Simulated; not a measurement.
# NSiC, a composed functional: a self-consistent calculation at fixed positions

Program: an electronic-structure code (development build), plane waves with its own PAW datasets. The cell is strained, with displaced atoms. It was generated, and needn't be a real material.

## Input

Lengths are in Å, energies in eV and positions fractional. Keys for the starting density, mixing and convergence are left out.

```yaml
crystal:
  lattice:
    - [0.024481, 2.221235, 2.123738]
    - [2.257704, -0.072344, 2.220562]
    - [2.128885, 2.189241, 0.056475]
  atoms:
    - { symbol: "N", position: [0.255833, 0.261391, 0.258005] }
    - { symbol: Si, position: [0.989753, 0.990745, 0.000359] }
    - { symbol: C, position: [0.759272, 0.750207, 0.752841] }
kpoints:
  mp_grid: { grid: [4, 4, 5], shift: [0, 0, 0] }
magnetization:
  spin_polarized: false
scf:
  occupations: { method: fermi_dirac }
hamiltonian:
  pseudopotentials: { kind: paw }
  xc: { exchange: pbe, correlation: pbe, exx: { coeff: 0.068 } }
basis:
  ecutwfc: 420
```

## Result

The hybrid ran on the mesh above. Its free energy and density were then corrected to a 7×7×7 mesh, by adding the change that a PBE run showed between the two meshes.

- Free energy: -1264.6589 eV per cell, -421.5530 eV per atom (its zero depends on the PAW datasets)
- Valence electrons: 13
- k-points at the start of the run: 42
- Spin: not polarised

Electrons near each atom are the smooth valence density's integral over a sphere (radii in Å: N 1.02, Si 1.40, C 1.06). The spheres may overlap, only waves up to 11 Å⁻¹ are summed, and the values aren't ionic charges.

| Atom | Electrons |
|---|---|
| N 1 | 5.13 |
| Si 2 | 6.10 |
| C 3 | 4.24 |

Long-wave Fourier components of the smooth valence density, as its integral over the cell times exp(-iG·r), in electrons:

| h k l | d, Å | Re | Im |
|---|---|---|---|
| 0 1 0 | 2.641 | 0.57 | -0.81 |
| 1 1 1 | 2.530 | 0.90 | 0.96 |
| 1 0 0 | 2.486 | 0.58 | -0.84 |
| 0 0 1 | 2.440 | 0.41 | -0.90 |
| 1 0 1 | 2.239 | -3.81 | 0.36 |
| 0 1 1 | 2.175 | -3.72 | 0.36 |
| 1 1 0 | 2.140 | -3.68 | 0.43 |
| 1 -1 0 | 1.598 | 1.81 | 0.01 |
| 1 2 1 | 1.582 | 1.78 | -0.39 |
| 0 1 -1 | 1.559 | 1.62 | -0.04 |
| 2 1 1 | 1.535 | 1.46 | -0.33 |
| 1 1 2 | 1.525 | 1.34 | -0.29 |
| 1 0 -1 | 1.474 | 1.23 | -0.02 |
| 1 -1 1 | 1.374 | -0.29 | -0.46 |

This state isn't known to be the ground state.
